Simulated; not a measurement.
# Pr2S2Ce3Bi3, a composed functional: a self-consistent calculation at fixed positions

Program: an electronic-structure code (development build), plane waves with its own PAW datasets. The cell is a stack of two films. It was generated, and needn't be a real material.

## Input

Lengths are in Å, energies in eV and positions fractional. Keys for the starting density, mixing and convergence are left out.

```yaml
crystal:
  lattice:
    - [4.601659, -0.030123, -0.024123]
    - [2.326917, -3.940272, -0.068311]
    - [-0.103597, 0.278933, 20.171988]
  atoms:
    - { symbol: Pr, position: [0.61048, 0.478733, 0.116428] }
    - { symbol: Pr, position: [0.97414, 0.786381, 0.294577] }
    - { symbol: S, position: [0.279103, 0.112284, 0.068338] }
    - { symbol: S, position: [0.627445, 0.441244, 0.242087] }
    - { symbol: Ce, position: [0.26841, 0.237385, 0.410333] }
    - { symbol: Ce, position: [0.661622, 0.515799, 0.616833] }
    - { symbol: Ce, position: [0.967557, 0.88088, 0.818689] }
    - { symbol: Bi, position: [0.952073, 0.878924, 0.51425] }
    - { symbol: Bi, position: [0.318806, 0.202499, 0.710777] }
    - { symbol: Bi, position: [0.632144, 0.539475, 0.921638] }
kpoints:
  mp_grid: { grid: [5, 5, 1], shift: [0.5, 0.5, 0.5] }
magnetization:
  spin_polarized: false
scf:
  occupations: { method: fermi_dirac }
  lower_state_search: "off"
hamiltonian:
  pseudopotentials: { kind: paw }
  xc: { exchange: { b88: 0.84, pbe: 0.16 }, correlation: pbesol }
basis:
  ecutwfc: 420
```

## Result

- Free energy: -72932.3856 eV per cell, -7293.2386 eV per atom (its zero depends on the PAW datasets)
- Energy extrapolated to zero smearing: -72931.4821 eV per cell
- Valence electrons: 119
- k-points at the start of the run: 13
- Spin: not polarised

Electrons near each atom are the smooth valence density's integral over a sphere (radii in Å: Pr 1.40, S 1.32, Ce 1.40, Bi 1.40). The spheres may overlap, only waves up to 11 Å⁻¹ are summed, and the values aren't ionic charges.

| Atom | Electrons |
|---|---|
| Pr 1 | 10.45 |
| Pr 2 | 10.49 |
| S 3 | 5.31 |
| S 4 | 5.45 |
| Ce 5 | 9.33 |
| Ce 6 | 9.28 |
| Ce 7 | 9.23 |
| Bi 8 | 12.99 |
| Bi 9 | 13.03 |
| Bi 10 | 12.83 |

Long-wave Fourier components of the smooth valence density, as its integral over the cell times exp(-iG·r), in electrons:

| h k l | d, Å | Re | Im |
|---|---|---|---|
| 0 0 1 | 20.165 | -7.36 | 5.81 |
| 0 0 2 | 10.083 | -2.66 | -0.43 |
| 0 0 3 | 6.722 | -2.51 | 1.02 |
| 0 0 4 | 5.041 | -2.69 | -0.77 |
| 0 0 5 | 4.033 | -25.0 | 0.61 |
| 1 1 0 | 3.992 | 7.29 | 0.53 |
| 1 0 0 | 3.947 | -0.88 | 6.65 |
| 1 1 -1 | 3.933 | 5.53 | -12.9 |
| 0 1 0 | 3.924 | -7.17 | 0.83 |
| 1 1 1 | 3.899 | 12.1 | -23.1 |
| 1 0 1 | 3.877 | -13.6 | 4.68 |
| 0 1 -1 | 3.872 | -17.4 | -5.03 |
| 1 0 -1 | 3.869 | -18.1 | 10.6 |
| 0 1 1 | 3.832 | -9.92 | 3.52 |

This state isn't known to be the ground state.
